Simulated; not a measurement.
# Cr2P2, PBE with spin-orbit coupling: a self-consistent calculation at fixed positions

Program: an electronic-structure code (development build), plane waves with its own PAW datasets. The cell is a known structure type with other elements put in, at an estimated volume. It was generated, and needn't be a real material.

## Input

Lengths are in Å, energies in eV and positions fractional. Keys for the starting density, mixing and convergence are left out.

```yaml
crystal:
  lattice:
    - [0.0, 3.189952, 0.0]
    - [3.189952, 0.0, 0.0]
    - [1.594976, 1.594976, -5.458895]
  atoms:
    - { symbol: Cr, position: [0.0, 0.0, 0.0], spin: 3, spin_axis: [0.27003, 0.27003, -0.92421] }
    - { symbol: Cr, position: [0.75, 0.25, 0.5], spin: -3, spin_axis: [0.27003, 0.27003, -0.92421] }
    - { symbol: P, position: [0.5, 0.5, 0.0] }
    - { symbol: P, position: [0.25, 0.75, 0.5] }
kpoints:
  mp_grid: { grid: [6, 6, 4], shift: [0.0, 0.0, 0.5] }
magnetization:
  noncollinear: true
  spin_orbit: true
scf:
  occupations: { method: fermi_dirac, width: 0.0648 }
hamiltonian:
  pseudopotentials: { kind: paw_fr }
  xc: pbe
basis:
  ecutwfc: 420
```

## Result

- Free energy: -8266.6321 eV per cell, -2066.6580 eV per atom (its zero depends on the PAW datasets)
- Energy extrapolated to zero smearing: -8266.6136 eV per cell
- Valence electrons: 38
- k-points at the start of the run: 84
- Spin: spinor wavefunctions
- Total spin moment of the cell: about (0.0, 0.0, 0.0) μB

Electrons near each atom are the smooth valence density's integral over a sphere (radii in Å: Cr 1.40, P 1.39). The spheres may overlap, only waves up to 11 Å⁻¹ are summed, and the values aren't ionic charges. The spin moments are the program's own, under a smooth weight round each atom that overlaps its neighbours', so an atom can show some of a neighbour's spin and they needn't add up to the total.

| Atom | Electrons | Spin moment (x, y, z), μB |
|---|---|---|
| Cr 1 | 13.83 | 0.22, 0.22, -1.87 |
| Cr 2 | 13.83 | -0.22, -0.22, 1.87 |
| P 3 | 4.96 | 0.01, 0.01, -0.09 |
| P 4 | 4.96 | -0.01, -0.01, 0.09 |

Long-wave Fourier components of the smooth valence density, as the integral over the cell of the density times exp(-iG·r), in electrons:

| h k l | d, Å | Re | Im |
|---|---|---|---|
| 0 1 0 | 3.062 | 7.70 | -7.70 |
| 0 1 1 | 3.062 | 7.70 | 7.70 |
| 1 0 0 | 3.062 | 7.70 | 7.70 |
| 1 0 1 | 3.062 | 7.70 | -7.70 |
| 0 0 2 | 2.729 | 20.6 | 0.00 |
| 0 1 2 | 2.399 | 6.99 | -6.99 |
| 0 1 -1 | 2.399 | 6.99 | 6.99 |
| 1 0 2 | 2.399 | 6.99 | 6.99 |
| 1 0 -1 | 2.399 | 6.99 | -6.99 |
| 1 1 0 | 2.085 | 14.6 | 0.00 |
| 1 1 2 | 2.085 | 14.6 | 0.00 |
| 1 -1 1 | 2.085 | 14.6 | 0.00 |
| 1 -1 -1 | 2.085 | 14.6 | 0.00 |
| 0 1 3 | 1.802 | 5.75 | 5.75 |

This state isn't known to be the ground state.
